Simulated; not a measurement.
# TbSi2Ag2, a composed functional: a self-consistent calculation at fixed positions

Program: an electronic-structure code (development build), plane waves with its own PAW datasets. The cell matches entry 1509718 of the Crystallography Open Database, at 1.028 times its volume per atom.

## Input

Lengths are in Å, energies in eV and positions fractional. Keys for the starting density, mixing and convergence are left out.

```yaml
crystal:
  lattice:
    - [0.0, 4.167615, 0.0]
    - [4.167615, 0.0, 0.0]
    - [2.083808, 2.083808, -5.41019]
  atoms:
    - { symbol: Tb, position: [0.0, 0.0, 0.0] }
    - { symbol: Si, position: [0.3963, 0.3963, 0.2074] }
    - { symbol: Si, position: [0.6037, 0.6037, 0.7926] }
    - { symbol: Ag, position: [0.75, 0.25, 0.5] }
    - { symbol: Ag, position: [0.25, 0.75, 0.5] }
kpoints:
  mp_grid: { grid: [5, 5, 4], shift: [0.0, 0.0, 0.0] }
magnetization:
  spin_polarized: false
scf:
  occupations: { method: gaussian, width: 0.1938 }
  lower_state_search: "off"
hamiltonian:
  pseudopotentials: { kind: paw }
  xc: { exchange: rpbe, correlation: pbe }
basis:
  ecutwfc: 420
```

## Result

- Free energy: -26426.2929 eV per cell, -5285.2586 eV per atom (its zero depends on the PAW datasets)
- Energy extrapolated to zero smearing: -26425.9803 eV per cell
- Valence electrons: 65
- k-points at the start of the run: 33
- Spin: not polarised

Electrons near each atom are the smooth valence density's integral over a sphere (radii in Å: Tb 1.40, Si 1.40, Ag 1.40). The spheres may overlap, only waves up to 11 Å⁻¹ are summed, and the values aren't ionic charges.

| Atom | Electrons |
|---|---|
| Tb 1 | 16.83 |
| Si 2 | 3.53 |
| Si 3 | 3.53 |
| Ag 4 | 18.22 |
| Ag 5 | 18.22 |

Long-wave Fourier components of the smooth valence density, as its integral over the cell times exp(-iG·r), in electrons:

| h k l | d, Å | Re | Im |
|---|---|---|---|
| 0 0 1 | 5.410 | -15.8 | 0.00 |
| 0 1 0 | 3.889 | 10.7 | 0.00 |
| 0 1 1 | 3.889 | 10.7 | 0.00 |
| 1 0 0 | 3.889 | 10.7 | 0.00 |
| 1 0 1 | 3.889 | 10.7 | 0.00 |
| 1 1 1 | 2.947 | -11.5 | 0.00 |
| 1 -1 0 | 2.947 | -11.5 | 0.00 |
| 0 1 2 | 2.727 | 11.3 | 0.00 |
| 0 1 -1 | 2.727 | 11.3 | 0.00 |
| 1 0 2 | 2.727 | 11.3 | 0.00 |
| 1 0 -1 | 2.727 | 11.3 | 0.00 |
| 0 0 2 | 2.705 | 32.7 | 0.00 |
| 1 1 2 | 2.588 | 32.9 | 0.00 |
| 1 -1 1 | 2.588 | 32.9 | 0.00 |

This state isn't known to be the ground state.
